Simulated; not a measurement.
# HgV2O6, PBEsol: a self-consistent calculation at fixed positions

Program: an electronic-structure code (development build), plane waves with its own PAW datasets. The cell is a known structure type with other elements put in, at an estimated volume. It was generated, and needn't be a real material.

## Input

Lengths are in Å, energies in eV and positions fractional. Keys for the starting density, mixing and convergence are left out.

```yaml
crystal:
  lattice:
    - [4.59562952, 0.0, 0.0]
    - [-2.29781426, 3.97993478, 0.0]
    - [0.0, 0.0, 4.72363865]
  atoms:
    - { symbol: Hg, position: [0.0, 0.0, 0.0] }
    - { symbol: V, position: [0.3333, 0.6667, 0.5] }
    - { symbol: V, position: [0.6667, 0.3333, 0.5] }
    - { symbol: O, position: [0.38, 0.0, 0.2955] }
    - { symbol: O, position: [0.0, 0.38, 0.2955] }
    - { symbol: O, position: [0.62, 0.62, 0.2955] }
    - { symbol: O, position: [0.0, 0.62, 0.7045] }
    - { symbol: O, position: [0.62, 0.0, 0.7045] }
    - { symbol: O, position: [0.38, 0.38, 0.7045] }
kpoints:
  mp_grid: { grid: [5, 5, 4], shift: [0.0, 0.0, 0.0] }
magnetization:
  spin_polarized: false
scf:
  occupations: { method: fermi_dirac }
  lower_state_search: "off"
hamiltonian:
  pseudopotentials: { kind: paw }
  xc: pbesol
basis:
  ecutwfc: 420
```

## Result

- Free energy: -22801.7373 eV per cell, -2533.5264 eV per atom (its zero depends on the PAW datasets)
- Energy extrapolated to zero smearing: -22801.7368 eV per cell
- Valence electrons: 82
- k-points at the start of the run: 33
- Spin: not polarised

Electrons near each atom are the smooth valence density's integral over a sphere (radii in Å: Hg 1.40, V 1.40, O 0.95). The spheres may overlap, only waves up to 11 Å⁻¹ are summed, and the values aren't ionic charges.

| Atom | Electrons |
|---|---|
| Hg 1 | 18.62 |
| V 2 | 16.33 |
| V 3 | 16.33 |
| O 4 | 5.89 |
| O 5 | 5.89 |
| O 6 | 5.89 |
| O 7 | 5.89 |
| O 8 | 5.89 |
| O 9 | 5.89 |

Long-wave Fourier components of the smooth valence density, as its integral over the cell times exp(-iG·r), in electrons:

| h k l | d, Å | Re | Im |
|---|---|---|---|
| 0 0 1 | 4.724 | -13.7 | 0.00 |
| 0 1 0 | 3.980 | 0.61 | 0.00 |
| 1 0 0 | 3.980 | 0.61 | 0.00 |
| 1 -1 0 | 3.980 | 0.60 | 0.00 |
| 0 1 1 | 3.044 | 22.0 | 0.00 |
| 0 1 -1 | 3.044 | 22.0 | 0.00 |
| 1 0 1 | 3.044 | 22.0 | 0.00 |
| 1 0 -1 | 3.044 | 22.0 | 0.00 |
| 1 -1 1 | 3.044 | 22.0 | 0.00 |
| 1 -1 -1 | 3.044 | 22.0 | 0.00 |
| 0 0 2 | 2.362 | 4.84 | 0.00 |
| 1 1 0 | 2.298 | 12.7 | 0.00 |
| 1 -2 0 | 2.298 | 12.7 | 0.00 |
| 2 -1 0 | 2.298 | 12.7 | 0.00 |

This state isn't known to be the ground state.
